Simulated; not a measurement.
# Br4Gd3SmC2, PBE: a self-consistent calculation at fixed positions

Program: an electronic-structure code (development build), plane waves with its own PAW datasets. The cell is a crystal's, with a point defect. It was generated, and needn't be a real material.

## Input

Lengths are in Å, energies in eV and positions fractional. Keys for the starting density, mixing and convergence are left out.

```yaml
crystal:
  lattice:
    - [5.980533, 3.424624, 0.076627]
    - [-1.947278, 3.344546, -0.029224]
    - [0.133032, -0.008015, 9.8284]
  symmetry: { detect: false, time_reversal: true }
  atoms:
    - { symbol: Br, position: [0.176549, 0.513316, 0.829352] }
    - { symbol: Br, position: [0.654988, 0.986648, 0.842978] }
    - { symbol: Br, position: [0.328029, 0.006713, 0.159152] }
    - { symbol: Br, position: [0.821715, 0.509756, 0.169207] }
    - { symbol: Gd, position: [0.164319, 0.513018, 0.360699], spin: 7.0 }
    - { symbol: Sm, position: [0.672484, 0.994483, 0.361354], spin: 5.0 }
    - { symbol: Gd, position: [0.324566, 0.988417, 0.642522], spin: 7.0 }
    - { symbol: Gd, position: [0.811308, 0.503708, 0.640095], spin: 7.0 }
    - { symbol: C, position: [0.003744, 0.991633, 0.50027] }
    - { symbol: C, position: [0.503451, 0.490899, 0.500534] }
kpoints:
  mp_grid: { grid: [3, 5, 2], shift: [0.0, 0.0, 0.0] }
magnetization:
  spin_polarized: true
scf:
  occupations: { method: fermi_dirac }
  lower_state_search: "off"
hamiltonian:
  pseudopotentials: { kind: paw }
  xc: pbe
total_charge: 2
basis:
  ecutwfc: 420
```

## Result

- Free energy: -47902.1048 eV per cell, -4790.2105 eV per atom (its zero depends on the PAW datasets)
- Energy extrapolated to zero smearing: -47901.9570 eV per cell
- Valence electrons: 104
- k-points at the start of the run: 16
- Spin: collinear
- Total spin moment of the cell: about 24.0 μB

Electrons near each atom are the smooth valence density's integral over a sphere (radii in Å: Br 1.40, Gd 1.40, Sm 1.40, C 1.06). The spheres may overlap, only waves up to 11 Å⁻¹ are summed, and the values aren't ionic charges. The spin moments are the program's own, from other spheres that don't overlap.

| Atom | Electrons | Spin moment, μB |
|---|---|---|
| Br 1 | 6.02 | -0.06 |
| Br 2 | 5.99 | -0.06 |
| Br 3 | 5.97 | -0.10 |
| Br 4 | 6.01 | -0.12 |
| Gd 5 | 15.55 | 6.83 |
| Sm 6 | 13.60 | 5.13 |
| Gd 7 | 15.58 | 6.83 |
| Gd 8 | 15.55 | 6.84 |
| C 9 | 3.45 | -0.65 |
| C 10 | 3.46 | -0.70 |

Long-wave Fourier components of the smooth valence density, as its integral over the cell times exp(-iG·r), in electrons:

| h k l | d, Å | Re | Im |
|---|---|---|---|
| 0 0 1 | 9.826 | -35.8 | 1.81 |
| 1 0 0 | 6.890 | -0.49 | -1.09 |
| 1 0 1 | 5.702 | -1.65 | -2.25 |
| 1 0 -1 | 5.583 | -0.55 | 2.75 |
| 0 0 2 | 4.913 | -12.8 | -1.73 |
| 1 0 2 | 4.043 | 1.39 | 2.80 |
| 1 0 -2 | 3.958 | -1.67 | -1.15 |
| 0 1 0 | 3.870 | -1.79 | 3.36 |
| 0 1 -1 | 3.619 | 2.10 | -2.66 |
| 0 1 1 | 3.582 | 1.36 | 0.21 |
| 2 0 0 | 3.445 | -28.3 | -1.59 |
| 1 -1 0 | 3.384 | -21.6 | -3.29 |
| 1 1 0 | 3.364 | -20.1 | -2.30 |
| 0 0 3 | 3.275 | 18.9 | 0.09 |

This state isn't known to be the ground state. An open f shell has many self-consistent states, and a run often ends in a higher one.
